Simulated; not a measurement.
# Hg4F2O6, r2SCAN: a self-consistent calculation at fixed positions

Program: an electronic-structure code (development build), plane waves with its own PAW datasets. The cell is a known structure type with other elements put in, at an estimated volume. It was generated, and needn't be a real material.

## Input

Lengths are in Å, energies in eV and positions fractional. Keys for the starting density, mixing and convergence are left out.

```yaml
crystal:
  lattice:
    - [5.571218, 0.0, 0.0]
    - [0.0, 9.889426, 0.0]
    - [0.0, 0.0, 3.505622]
  atoms:
    - { symbol: Hg, position: [0.1907, 0.5528, 0.0] }
    - { symbol: Hg, position: [0.8093, 0.4472, 0.0] }
    - { symbol: Hg, position: [0.8093, 0.0528, 0.0] }
    - { symbol: Hg, position: [0.1907, 0.9472, 0.0] }
    - { symbol: F, position: [0.4452, 0.25, 0.4991] }
    - { symbol: F, position: [0.5548, 0.75, 0.4991] }
    - { symbol: O, position: [0.501, 0.13, 0.878] }
    - { symbol: O, position: [0.499, 0.87, 0.878] }
    - { symbol: O, position: [0.499, 0.63, 0.878] }
    - { symbol: O, position: [0.501, 0.37, 0.878] }
    - { symbol: O, position: [0.734, 0.25, 0.438] }
    - { symbol: O, position: [0.266, 0.75, 0.438] }
kpoints:
  mp_grid: { grid: [3, 2, 5], shift: [0.0, 0.0, 0.0] }
magnetization:
  spin_polarized: false
scf:
  occupations: { method: fermi_dirac }
  lower_state_search: "off"
hamiltonian:
  pseudopotentials: { kind: paw }
  xc: r2scan
basis:
  ecutwfc: 500
```

## Result

- Free energy: -60306.6612 eV per cell, -5025.5551 eV per atom (its zero depends on the PAW datasets)
- Energy extrapolated to zero smearing: -60306.4764 eV per cell
- Valence electrons: 130
- k-points at the start of the run: 12
- Spin: not polarised

Electrons near each atom are the smooth valence density's integral over a sphere (radii in Å: Hg 1.40, F 0.96, O 0.95). The spheres may overlap, only waves up to 11 Å⁻¹ are summed, and the values aren't ionic charges.

| Atom | Electrons |
|---|---|
| Hg 1 | 18.90 |
| Hg 2 | 18.90 |
| Hg 3 | 18.90 |
| Hg 4 | 18.90 |
| F 5 | 6.52 |
| F 6 | 6.52 |
| O 7 | 5.48 |
| O 8 | 5.48 |
| O 9 | 5.48 |
| O 10 | 5.48 |
| O 11 | 5.35 |
| O 12 | 5.35 |

Long-wave Fourier components of the smooth valence density, as its integral over the cell times exp(-iG·r), in electrons:

| h k l | d, Å | Re | Im |
|---|---|---|---|
| 1 0 0 | 5.571 | -10.1 | 0.00 |
| 0 2 0 | 4.945 | 27.6 | 0.00 |
| 1 1 0 | 4.854 | 26.1 | 0.00 |
| 1 -1 0 | 4.854 | -26.1 | 0.00 |
| 1 2 0 | 3.698 | 29.9 | 0.00 |
| 1 -2 0 | 3.698 | 29.9 | 0.00 |
| 0 0 1 | 3.506 | 49.8 | 9.45 |
| 1 0 1 | 2.967 | 16.4 | -11.6 |
| 1 0 -1 | 2.967 | 16.4 | 11.6 |
| 0 2 1 | 2.860 | 54.7 | 2.73 |
| 0 2 -1 | 2.860 | 54.7 | -2.73 |
| 1 1 1 | 2.842 | 10.2 | -3.00 |
| 1 1 -1 | 2.842 | 10.2 | 3.00 |
| 1 -1 1 | 2.842 | -10.2 | 3.00 |

This state isn't known to be the ground state.
